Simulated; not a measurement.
# KV3, r2SCAN: a self-consistent calculation at fixed positions

Program: an electronic-structure code (development build), plane waves with its own PAW datasets. The cell is a known structure type with other elements put in, at an estimated volume. It was generated, and needn't be a real material.

## Input

Lengths are in Å, energies in eV and positions fractional. Keys for the starting density, mixing and convergence are left out.

```yaml
crystal:
  lattice:
    - [5.251586, 0.0, 0.0]
    - [0.0, 5.251586, 0.0]
    - [0.0, 0.0, 5.251586]
  atoms:
    - { symbol: K, position: [0.0, 0.0, 0.0] }
    - { symbol: V, position: [0.5, 0.0, 0.5] }
    - { symbol: V, position: [0.0, 0.5, 0.5] }
    - { symbol: V, position: [0.5, 0.5, 0.0] }
kpoints:
  mp_grid: { grid: [4, 4, 4], shift: [0.5, 0.5, 0.5] }
magnetization:
  spin_polarized: false
scf:
  occupations: { method: fermi_dirac }
  lower_state_search: "off"
hamiltonian:
  pseudopotentials: { kind: paw }
  xc: r2scan
basis:
  ecutwfc: 500
```

## Result

- Free energy: -10280.8513 eV per cell, -2570.2128 eV per atom (its zero depends on the PAW datasets)
- Energy extrapolated to zero smearing: -10280.6362 eV per cell
- Valence electrons: 48
- k-points at the start of the run: 4
- Spin: not polarised

Electrons near each atom are the smooth valence density's integral over a sphere (radii in Å: K 1.40, V 1.40). The spheres may overlap, only waves up to 11 Å⁻¹ are summed, and the values aren't ionic charges.

| Atom | Electrons |
|---|---|
| K 1 | 7.85 |
| V 2 | 11.39 |
| V 3 | 11.39 |
| V 4 | 11.39 |

Long-wave Fourier components of the smooth valence density, as its integral over the cell times exp(-iG·r), in electrons:

| h k l | d, Å | Re | Im |
|---|---|---|---|
| 0 0 1 | 5.252 | -3.87 | 0.00 |
| 0 1 0 | 5.252 | -3.87 | 0.00 |
| 1 0 0 | 5.252 | -3.87 | 0.00 |
| 0 1 1 | 3.713 | -3.40 | 0.00 |
| 0 1 -1 | 3.713 | -3.40 | 0.00 |
| 1 0 1 | 3.713 | -3.40 | 0.00 |
| 1 0 -1 | 3.713 | -3.40 | 0.00 |
| 1 1 0 | 3.713 | -3.40 | 0.00 |
| 1 -1 0 | 3.713 | -3.40 | 0.00 |
| 1 1 1 | 3.032 | 29.8 | 0.00 |
| 1 1 -1 | 3.032 | 29.8 | 0.00 |
| 1 -1 1 | 3.032 | 29.8 | 0.00 |
| 1 -1 -1 | 3.032 | 29.8 | 0.00 |
| 0 0 2 | 2.626 | 26.7 | 0.00 |

This state isn't known to be the ground state.
